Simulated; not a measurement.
# Al4Cu4, PBEsol with spin-orbit coupling: a self-consistent calculation at fixed positions

Program: an electronic-structure code (development build), plane waves with its own PAW datasets. The cell is a known structure type with other elements put in, at an estimated volume. It was generated, and needn't be a real material.

## Input

Lengths are in Å, energies in eV and positions fractional. Keys for the starting density, mixing and convergence are left out.

```yaml
crystal:
  lattice:
    - [2.781363, 0.0, 0.0]
    - [-1.390682, 2.408744, 0.0]
    - [-2.781364, 1.60583, 16.753594]
  atoms:
    - { symbol: Al, position: [0.37457, 0.62543, 0.061855] }
    - { symbol: Al, position: [0.37457, 0.62543, 0.561855] }
    - { symbol: Al, position: [0.62543, 0.37457, 0.438145] }
    - { symbol: Al, position: [0.62543, 0.37457, 0.938145] }
    - { symbol: Cu, position: [0.8782, 0.1218, 0.3173], spin: 1, spin_axis: [-0.16305, 0.09414, 0.98212] }
    - { symbol: Cu, position: [0.8782, 0.1218, 0.8173], spin: 1, spin_axis: [-0.16305, 0.09414, 0.98212] }
    - { symbol: Cu, position: [0.1218, 0.8782, 0.1827], spin: 1, spin_axis: [-0.16305, 0.09414, 0.98212] }
    - { symbol: Cu, position: [0.1218, 0.8782, 0.6827], spin: 1, spin_axis: [-0.16305, 0.09414, 0.98212] }
kpoints:
  mp_grid: { grid: [7, 7, 1], shift: [0.5, 0.5, 0.5] }
magnetization:
  noncollinear: true
  spin_orbit: true
scf:
  occupations: { method: fermi_dirac }
hamiltonian:
  pseudopotentials: { kind: paw_fr }
  xc: pbesol
basis:
  ecutwfc: 420
```

## Result

- Free energy: -28454.4379 eV per cell, -3556.8047 eV per atom (its zero depends on the PAW datasets)
- Energy extrapolated to zero smearing: -28454.3836 eV per cell
- Valence electrons: 88
- k-points at the start of the run: 25
- Spin: spinor wavefunctions, with every site's spin moment under 0.01 μB

Electrons near each atom are the smooth valence density's integral over a sphere (radii in Å: Al 1.40, Cu 1.40). The spheres may overlap, only waves up to 11 Å⁻¹ are summed, and the values aren't ionic charges.

| Atom | Electrons |
|---|---|
| Al 1 | 2.45 |
| Al 2 | 2.45 |
| Al 3 | 2.45 |
| Al 4 | 2.45 |
| Cu 5 | 18.49 |
| Cu 6 | 18.49 |
| Cu 7 | 18.49 |
| Cu 8 | 18.49 |

Long-wave Fourier components of the smooth valence density, as its integral over the cell times exp(-iG·r), in electrons:

| h k l | d, Å | Re | Im |
|---|---|---|---|
| 0 0 2 | 8.377 | -41.5 | 0.00 |
| 0 0 4 | 4.188 | -7.84 | 0.00 |
| 0 0 6 | 2.792 | 45.5 | 0.00 |
| 0 1 0 | 2.398 | 37.0 | 0.00 |
| 1 -1 -2 | 2.398 | 37.0 | 0.00 |
| 1 0 0 | 2.398 | 37.0 | 0.00 |
| 0 1 2 | 2.366 | 2.11 | 0.00 |
| 1 -1 0 | 2.366 | 2.09 | 0.00 |
| 1 0 -2 | 2.366 | 2.11 | 0.00 |
| 0 1 -2 | 2.249 | -49.1 | 0.00 |
| 1 -1 -4 | 2.249 | -49.1 | 0.00 |
| 1 0 2 | 2.249 | -49.1 | 0.00 |
| 0 1 4 | 2.172 | -37.7 | 0.00 |
| 1 -1 2 | 2.172 | -37.7 | 0.00 |

This state isn't known to be the ground state.
